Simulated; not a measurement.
# NaNO2, PBE: a self-consistent calculation at fixed positions

Program: an electronic-structure code (development build), plane waves with its own PAW datasets. The cell matches entry 1010525 of the Crystallography Open Database, at 1.035 times its volume per atom.

## Input

Lengths are in Å, energies in eV and positions fractional. Keys for the starting density, mixing and convergence are left out.

```yaml
crystal:
  lattice:
    - [-1.79553349, 2.8121595, 2.71606052]
    - [1.79553349, -2.8121595, 2.71606052]
    - [1.79553349, 2.8121595, -2.71606052]
  atoms:
    - { symbol: Na, position: [0.583, 0.0, 0.583] }
    - { symbol: "N", position: [0.083, 0.0, 0.083] }
    - { symbol: O, position: [0.194, 0.194, 0.0] }
    - { symbol: O, position: [0.806, 0.806, 0.0] }
kpoints:
  mp_grid: { grid: [5, 6, 6], shift: [0.0, 0.5, 0.0] }
magnetization:
  spin_polarized: false
scf:
  occupations: { method: fermi_dirac }
  lower_state_search: "off"
hamiltonian:
  pseudopotentials: { kind: paw }
  xc: pbe
basis:
  ecutwfc: 420
```

## Result

- Free energy: -3002.3799 eV per cell, -750.5950 eV per atom (its zero depends on the PAW datasets)
- Energy extrapolated to zero smearing: -3002.3799 eV per cell
- Valence electrons: 26
- k-points at the start of the run: 90
- Spin: not polarised

Electrons near each atom are the smooth valence density's integral over a sphere (radii in Å: Na 1.40, N 1.02, O 0.95). The spheres may overlap, only waves up to 11 Å⁻¹ are summed, and the values aren't ionic charges.

| Atom | Electrons |
|---|---|
| Na 1 | 8.26 |
| N 2 | 6.87 |
| O 3 | 6.21 |
| O 4 | 6.21 |

Long-wave Fourier components of the smooth valence density, as its integral over the cell times exp(-iG·r), in electrons:

| h k l | d, Å | Re | Im |
|---|---|---|---|
| 0 1 -1 | 3.907 | 0.23 | -1.66 |
| 1 0 0 | 3.907 | 0.23 | 1.66 |
| 0 0 1 | 3.027 | 5.80 | 1.67 |
| 1 -1 0 | 3.027 | 5.80 | 1.67 |
| 0 1 0 | 2.996 | 12.9 | 0.00 |
| 1 0 -1 | 2.996 | 12.9 | 0.00 |
| 1 -1 1 | 2.812 | 12.8 | -8.13 |
| 1 1 -1 | 2.716 | 2.87 | 0.00 |
| 1 0 1 | 2.050 | 5.66 | -6.42 |
| 0 1 -2 | 2.050 | 5.66 | 6.42 |
| 1 -2 1 | 2.050 | 5.66 | -6.42 |
| 2 -1 0 | 2.050 | 5.66 | -6.42 |
| 0 2 -1 | 2.022 | -7.71 | -1.56 |
| 1 1 0 | 2.022 | -7.71 | 1.56 |

This state isn't known to be the ground state.
